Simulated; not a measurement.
# AgLi2Pb, a composed functional: a self-consistent calculation at fixed positions

Program: an electronic-structure code (development build), plane waves with its own PAW datasets. The cell is a slab in vacuum. It was generated, and needn't be a real material.

## Input

Lengths are in Å, energies in eV and positions fractional. Keys for the starting density, mixing and convergence are left out.

```yaml
crystal:
  lattice:
    - [4.850175, 0.0, 0.0]
    - [2.498459, 4.142452, 0.0]
    - [0.0, 0.0, 20.06046309]
  atoms:
    - { symbol: Ag, position: [0.041881, 0.067372, 0.57628097] }
    - { symbol: Li, position: [0.394507, 0.352223, 0.46854197] }
    - { symbol: Pb, position: [0.019822, 0.066641, 0.42371903] }
    - { symbol: Li, position: [0.715726, 0.760493, 0.51813865] }
kpoints:
  mp_grid: { grid: [4, 4, 1], shift: [0.5, 0.0, 0.0] }
magnetization:
  spin_polarized: false
scf:
  occupations: { method: gaussian, width: 0.0974 }
  lower_state_search: "off"
hamiltonian:
  pseudopotentials: { kind: paw }
  xc: { exchange: { slater: 0.35, rpw86: 0.65 }, correlation: lyp }
efield:
  axis: 3
  dipole_correction: true
basis:
  ecutwfc: 420
```

## Result

- Free energy: -19763.8652 eV per cell, -4940.9663 eV per atom (its zero depends on the PAW datasets)
- Energy extrapolated to zero smearing: -19763.8575 eV per cell
- Valence electrons: 39
- k-points at the start of the run: 8
- Spin: not polarised

Electrons near each atom are the smooth valence density's integral over a sphere (radii in Å: Ag 1.40, Li 1.40, Pb 1.40). The spheres may overlap, only waves up to 11 Å⁻¹ are summed, and the values aren't ionic charges.

| Atom | Electrons |
|---|---|
| Ag 1 | 17.90 |
| Li 2 | 2.57 |
| Pb 3 | 11.97 |
| Li 4 | 2.45 |

Long-wave Fourier components of the smooth valence density, as the integral over the cell of the density times exp(-iG·r), in electrons:

| h k l | d, Å | Re | Im |
|---|---|---|---|
| 0 0 1 | 20.061 | -34.7 | 2.07 |
| 0 0 2 | 10.030 | 23.3 | -3.73 |
| 0 0 3 | 6.687 | -8.51 | 4.57 |
| 0 0 4 | 5.015 | -5.38 | -4.32 |
| 1 1 0 | 4.218 | 18.0 | -12.9 |
| 1 0 0 | 4.153 | 22.2 | -4.39 |
| 0 1 0 | 4.143 | 21.6 | -9.77 |
| 1 1 1 | 4.128 | -13.1 | 12.5 |
| 1 1 -1 | 4.128 | -18.2 | 9.78 |
| 1 0 1 | 4.067 | -18.5 | 6.33 |
| 1 0 -1 | 4.067 | -20.1 | 1.18 |
| 0 1 1 | 4.057 | -18.3 | 11.0 |
| 0 1 -1 | 4.057 | -19.3 | 5.99 |
| 0 0 5 | 4.012 | 15.0 | 2.96 |

This state isn't known to be the ground state.
